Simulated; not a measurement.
# CuPt, a composed functional: a self-consistent calculation at fixed positions

Program: an electronic-structure code (development build), plane waves with its own PAW datasets. The cell is a known structure type with other elements put in, at an estimated volume. It was generated, and needn't be a real material.

## Input

Lengths are in Å, energies in eV and positions fractional. Keys for the starting density, mixing and convergence are left out.

```yaml
crystal:
  lattice:
    - [2.65813, 0.0, 0.0]
    - [0.0, 2.65813, 0.0]
    - [0.0, 0.0, 3.422197]
  atoms:
    - { symbol: Cu, position: [0.0, 0.0, 0.0] }
    - { symbol: Pt, position: [0.5, 0.5, 0.5] }
kpoints:
  mp_grid: { grid: [4, 4, 3], shift: [0, 0, 0] }
magnetization:
  spin_polarized: false
scf:
  occupations: { method: fermi_dirac }
hamiltonian:
  pseudopotentials: { kind: paw }
  xc:
    exchange: pbe
    correlation: pbe
    exx: [{ coeff: 0.344, omega: 0.569 }, { coeff: 0.074 }]
basis:
  ecutwfc: 420
```

## Result

The hybrid ran on the mesh above. Its free energy and density were then corrected to a 7×7×5 mesh, by adding the change that a PBE run showed between the two meshes.

- Free energy: -19149.1639 eV per cell, -9574.5820 eV per atom (its zero depends on the PAW datasets)
- Valence electrons: 37
- k-points at the start of the run: 12
- Spin: not polarised

Electrons near each atom are the smooth valence density's integral over a sphere (radii in Å: Cu 1.40, Pt 1.40). The spheres may overlap, only waves up to 11 Å⁻¹ are summed, and the values aren't ionic charges.

| Atom | Electrons |
|---|---|
| Cu 1 | 19.22 |
| Pt 2 | 17.42 |

Long-wave Fourier components of the smooth valence density, as the integral over the cell of the density times exp(-iG·r), in electrons:

| h k l | d, Å | Re | Im |
|---|---|---|---|
| 0 0 1 | 3.422 | 3.30 | 0.00 |
| 0 1 0 | 2.658 | 4.18 | 0.00 |
| 1 0 0 | 2.658 | 4.18 | 0.00 |
| 0 1 1 | 2.099 | 18.8 | 0.00 |
| 0 1 -1 | 2.099 | 18.8 | 0.00 |
| 1 0 1 | 2.099 | 18.8 | 0.00 |
| 1 0 -1 | 2.099 | 18.8 | 0.00 |
| 1 1 0 | 1.880 | 16.6 | 0.00 |
| 1 -1 0 | 1.880 | 16.6 | 0.00 |
| 0 0 2 | 1.711 | 14.6 | 0.00 |
| 1 1 1 | 1.647 | 5.33 | 0.00 |
| 1 1 -1 | 1.647 | 5.33 | 0.00 |
| 1 -1 1 | 1.647 | 5.33 | 0.00 |
| 1 -1 -1 | 1.647 | 5.33 | 0.00 |

This state isn't known to be the ground state.
